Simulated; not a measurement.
# Ba2SbYO6, a composed functional: a self-consistent calculation at fixed positions

Program: an electronic-structure code (development build), plane waves with its own PAW datasets. The cell is a known structure type with other elements put in, at an estimated volume. It was generated, and needn't be a real material.

## Input

Lengths are in Å, energies in eV and positions fractional. Keys for the starting density, mixing and convergence are left out.

```yaml
crystal:
  lattice:
    - [0.0, 4.266365, 4.266365]
    - [4.266365, 0.0, 4.266365]
    - [4.266365, 4.266365, 0.0]
  atoms:
    - { symbol: Ba, position: [0.25, 0.25, 0.25] }
    - { symbol: Ba, position: [0.75, 0.75, 0.75] }
    - { symbol: Sb, position: [0.0, 0.0, 0.0] }
    - { symbol: "Y", position: [0.5, 0.5, 0.5] }
    - { symbol: O, position: [0.754, 0.246, 0.246] }
    - { symbol: O, position: [0.246, 0.754, 0.246] }
    - { symbol: O, position: [0.246, 0.754, 0.754] }
    - { symbol: O, position: [0.754, 0.246, 0.754] }
    - { symbol: O, position: [0.246, 0.246, 0.754] }
    - { symbol: O, position: [0.754, 0.754, 0.246] }
kpoints:
  mp_grid: { grid: [4, 4, 4], shift: [0.0, 0.0, 0.0] }
magnetization:
  spin_polarized: false
scf:
  occupations: { method: fermi_dirac }
  lower_state_search: "off"
hamiltonian:
  pseudopotentials: { kind: paw }
  xc: { exchange: { rpw86: 0.69, rpbe: 0.31 }, correlation: pbe }
basis:
  ecutwfc: 420
```

## Result

- Free energy: -25824.3905 eV per cell, -2582.4391 eV per atom (its zero depends on the PAW datasets)
- Energy extrapolated to zero smearing: -25824.3905 eV per cell
- Valence electrons: 82
- k-points at the start of the run: 8
- Spin: not polarised

Electrons near each atom are the smooth valence density's integral over a sphere (radii in Å: Ba 1.40, Sb 1.40, Y 1.40, O 0.95). The spheres may overlap, only waves up to 11 Å⁻¹ are summed, and the values aren't ionic charges.

| Atom | Electrons |
|---|---|
| Ba 1 | 7.34 |
| Ba 2 | 7.34 |
| Sb 3 | 13.34 |
| Y 4 | 9.34 |
| O 5 | 5.69 |
| O 6 | 5.69 |
| O 7 | 5.69 |
| O 8 | 5.69 |
| O 9 | 5.69 |
| O 10 | 5.69 |

Long-wave Fourier components of the smooth valence density, as its integral over the cell times exp(-iG·r), in electrons:

| h k l | d, Å | Re | Im |
|---|---|---|---|
| 0 0 1 | 4.926 | 4.56 | 0.00 |
| 0 1 0 | 4.926 | 4.56 | 0.00 |
| 1 0 0 | 4.926 | 4.56 | 0.00 |
| 1 1 1 | 4.926 | 4.56 | 0.00 |
| 0 1 1 | 4.266 | 17.7 | 0.00 |
| 1 0 1 | 4.266 | 17.7 | 0.00 |
| 1 1 0 | 4.266 | 17.7 | 0.00 |
| 0 1 -1 | 3.017 | 11.8 | 0.00 |
| 1 0 -1 | 3.017 | 11.8 | 0.00 |
| 1 1 2 | 3.017 | 11.8 | 0.00 |
| 1 2 1 | 3.017 | 11.8 | 0.00 |
| 1 -1 0 | 3.017 | 11.8 | 0.00 |
| 2 1 1 | 3.017 | 11.8 | 0.00 |
| 0 1 2 | 2.573 | 3.08 | 0.00 |

This state isn't known to be the ground state.
